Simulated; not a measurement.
# RbF3Fe, ωPBEh: a self-consistent calculation at fixed positions

Program: an electronic-structure code (development build), plane waves with its own PAW datasets. The cell is a known structure type with other elements put in, at an estimated volume. It was generated, and needn't be a real material.

## Input

Lengths are in Å, energies in eV and positions fractional. Keys for the starting density, mixing and convergence are left out.

```yaml
crystal:
  lattice:
    - [4.219358, 0.0, 0.0]
    - [0.0, 4.219358, 0.0]
    - [0.0, 0.0, 4.219358]
  atoms:
    - { symbol: Rb, position: [0.0, 0.0, 0.0] }
    - { symbol: F, position: [0.5, 0.5, 0.0] }
    - { symbol: F, position: [0.0, 0.5, 0.5] }
    - { symbol: F, position: [0.5, 0.0, 0.5] }
    - { symbol: Fe, position: [0.5, 0.5, 0.5], spin: 4.0 }
kpoints:
  mp_grid: { grid: [4, 4, 4], shift: [0, 0, 0] }
magnetization:
  spin_polarized: true
scf:
  occupations: { method: fermi_dirac }
hamiltonian:
  pseudopotentials: { kind: paw }
  xc: wpbeh
basis:
  ecutwfc: 420
```

## Result

- Free energy: -10179.2846 eV per cell, -2035.8569 eV per atom (its zero depends on the PAW datasets)
- Energy extrapolated to zero smearing: -10179.2846 eV per cell
- Valence electrons: 46
- k-points at the start of the run: 10
- Spin: collinear
- Total spin moment of the cell: about 4.0 μB

Electrons near each atom are the smooth valence density's integral over a sphere (radii in Å: Rb 1.40, F 0.96, Fe 1.40). The spheres may overlap, only waves up to 11 Å⁻¹ are summed, and the values aren't ionic charges. The spin moments are the program's own, from other spheres that don't overlap.

| Atom | Electrons | Spin moment, μB |
|---|---|---|
| Rb 1 | 7.47 | 0.00 |
| F 2 | 6.75 | 0.06 |
| F 3 | 6.75 | 0.05 |
| F 4 | 6.75 | 0.06 |
| Fe 5 | 15.16 | 3.54 |

Long-wave Fourier components of the smooth valence density, as its integral over the cell times exp(-iG·r), in electrons:

| h k l | d, Å | Re | Im |
|---|---|---|---|
| 0 0 1 | 4.219 | -13.5 | 0.00 |
| 0 1 0 | 4.219 | -13.5 | 0.00 |
| 1 0 0 | 4.219 | -13.4 | 0.00 |
| 0 1 1 | 2.983 | 9.98 | 0.00 |
| 0 1 -1 | 2.983 | 9.78 | 0.00 |
| 1 0 1 | 2.983 | 9.84 | 0.00 |
| 1 0 -1 | 2.983 | 9.84 | 0.00 |
| 1 1 0 | 2.983 | 9.84 | 0.00 |
| 1 -1 0 | 2.983 | 9.84 | 0.00 |
| 1 1 1 | 2.436 | 7.46 | 0.00 |
| 1 1 -1 | 2.436 | 7.59 | 0.00 |
| 1 -1 1 | 2.436 | 7.59 | 0.00 |
| 1 -1 -1 | 2.436 | 7.46 | 0.00 |
| 0 0 2 | 2.110 | 23.8 | 0.00 |

This state isn't known to be the ground state. A hybrid can settle in a wrong state on a partly filled d or f shell, so these values are doubtful.
